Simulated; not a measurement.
# Rh4Y2, PBE: a self-consistent calculation at fixed positions

Program: an electronic-structure code (development build), plane waves with its own PAW datasets. The cell is a known structure type with other elements put in, then strained and with its atoms displaced. It was generated, and needn't be a real material.

## Input

Lengths are in Å, energies in eV and positions fractional. Keys for the starting density, mixing and convergence are left out.

```yaml
crystal:
  lattice:
    - [0.012088, 3.929655, 3.84433]
    - [3.49319, 0.098269, 3.758148]
    - [3.560929, 3.911213, 0.03053]
  atoms:
    - { symbol: Rh, position: [0.63639, 0.571771, 0.614894] }
    - { symbol: Rh, position: [0.130592, 0.658865, 0.630105] }
    - { symbol: Rh, position: [0.677073, 0.60234, 0.110789] }
    - { symbol: Rh, position: [0.633771, 0.119792, 0.60791] }
    - { symbol: "Y", position: [0.96733, 0.002967, 0.03181] }
    - { symbol: "Y", position: [0.278724, 0.229349, 0.234266] }
kpoints:
  mp_grid: { grid: [4, 4, 4], shift: [0.5, 0.5, 0.0] }
magnetization:
  spin_polarized: false
scf:
  occupations: { method: cold, width: 0.2596 }
  lower_state_search: "off"
hamiltonian:
  pseudopotentials: { kind: paw }
  xc: pbe
basis:
  ecutwfc: 420
```

## Result

- Free energy: -33311.8650 eV per cell, -5551.9775 eV per atom (its zero depends on the PAW datasets)
- Energy extrapolated to zero smearing: -33311.8769 eV per cell
- Valence electrons: 90
- k-points at the start of the run: 32
- Spin: not polarised

Electrons near each atom are the smooth valence density's integral over a sphere (radii in Å: Rh 1.40, Y 1.40). The spheres may overlap, only waves up to 11 Å⁻¹ are summed, and the values aren't ionic charges.

| Atom | Electrons |
|---|---|
| Rh 1 | 16.56 |
| Rh 2 | 16.50 |
| Rh 3 | 16.55 |
| Rh 4 | 16.59 |
| Y 5 | 9.09 |
| Y 6 | 9.04 |

Long-wave Fourier components of the smooth valence density, as its integral over the cell times exp(-iG·r), in electrons:

| h k l | d, Å | Re | Im |
|---|---|---|---|
| 1 1 1 | 4.341 | -17.9 | -6.07 |
| 1 0 0 | 4.323 | -8.69 | 16.7 |
| 0 0 1 | 4.304 | -11.5 | 9.74 |
| 0 1 0 | 4.197 | -11.9 | 8.57 |
| 1 0 1 | 3.869 | 4.48 | 0.24 |
| 1 1 0 | 3.784 | 4.24 | 1.81 |
| 0 1 1 | 3.520 | -2.73 | -1.89 |
| 2 1 1 | 2.748 | 9.13 | -2.88 |
| 0 1 -1 | 2.665 | 8.39 | 2.01 |
| 1 1 2 | 2.633 | 8.71 | -4.93 |
| 1 0 -1 | 2.598 | 8.67 | 1.58 |
| 1 -1 0 | 2.576 | 6.63 | -9.04 |
| 1 2 1 | 2.557 | 9.27 | -10.0 |
| 2 1 2 | 2.338 | 11.6 | -17.5 |

This state isn't known to be the ground state.
